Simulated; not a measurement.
# Se4Ru2, PBEsol with spin-orbit coupling: a self-consistent calculation at fixed positions

Program: an electronic-structure code (development build), plane waves with its own PAW datasets. The cell is a known structure type with other elements put in, at an estimated volume. It was generated, and needn't be a real material.

## Input

Lengths are in Å, energies in eV and positions fractional. Keys for the starting density, mixing and convergence are left out.

```yaml
crystal:
  lattice:
    - [5.877337, 0.0, 0.0]
    - [0.0, 5.877337, 0.0]
    - [0.0, 0.0, 4.045661]
  atoms:
    - { symbol: Se, position: [0.307, 0.307, 0.0] }
    - { symbol: Se, position: [0.193, 0.807, 0.5] }
    - { symbol: Se, position: [0.693, 0.693, 0.0] }
    - { symbol: Se, position: [0.807, 0.193, 0.5] }
    - { symbol: Ru, position: [0.0, 0.0, 0.0], spin: 2, spin_axis: [0.0, 0.0, 1.0] }
    - { symbol: Ru, position: [0.5, 0.5, 0.5], spin: 2, spin_axis: [0.0, 0.0, 1.0] }
kpoints:
  mp_grid: { grid: [3, 3, 5], shift: [0.5, 0.5, 0.0] }
magnetization:
  noncollinear: true
  spin_orbit: true
scf:
  occupations: { method: methfessel_paxton, width: 0.1626 }
hamiltonian:
  pseudopotentials: { kind: paw_fr }
  xc: pbesol
basis:
  ecutwfc: 420
```

## Result

- Free energy: -33333.4526 eV per cell, -5555.5754 eV per atom (its zero depends on the PAW datasets)
- Energy extrapolated to zero smearing: -33333.4573 eV per cell
- Valence electrons: 96
- k-points at the start of the run: 9
- Spin: spinor wavefunctions, with every site's spin moment under 0.01 μB

Electrons near each atom are the smooth valence density's integral over a sphere (radii in Å: Se 1.40, Ru 1.40). The spheres may overlap, only waves up to 11 Å⁻¹ are summed, and the values aren't ionic charges.

| Atom | Electrons |
|---|---|
| Se 1 | 14.92 |
| Se 2 | 14.92 |
| Se 3 | 14.92 |
| Se 4 | 14.92 |
| Ru 5 | 15.01 |
| Ru 6 | 15.01 |

Long-wave Fourier components of the smooth valence density, as its integral over the cell times exp(-iG·r), in electrons:

| h k l | d, Å | Re | Im |
|---|---|---|---|
| 1 1 0 | 4.156 | 30.3 | 0.00 |
| 1 -1 0 | 4.156 | 30.3 | 0.00 |
| 0 1 1 | 3.333 | 4.77 | 0.00 |
| 0 1 -1 | 3.333 | 4.77 | 0.00 |
| 1 0 1 | 3.333 | 4.77 | 0.00 |
| 1 0 -1 | 3.333 | 4.77 | 0.00 |
| 0 2 0 | 2.939 | -13.3 | 0.00 |
| 2 0 0 | 2.939 | -13.3 | 0.00 |
| 1 1 1 | 2.899 | -37.0 | 0.00 |
| 1 1 -1 | 2.899 | -37.0 | 0.00 |
| 1 -1 1 | 2.899 | 37.0 | 0.00 |
| 1 -1 -1 | 2.899 | 37.0 | 0.00 |
| 1 2 0 | 2.628 | 24.3 | 0.00 |
| 1 -2 0 | 2.628 | -24.3 | 0.00 |

This state isn't known to be the ground state.
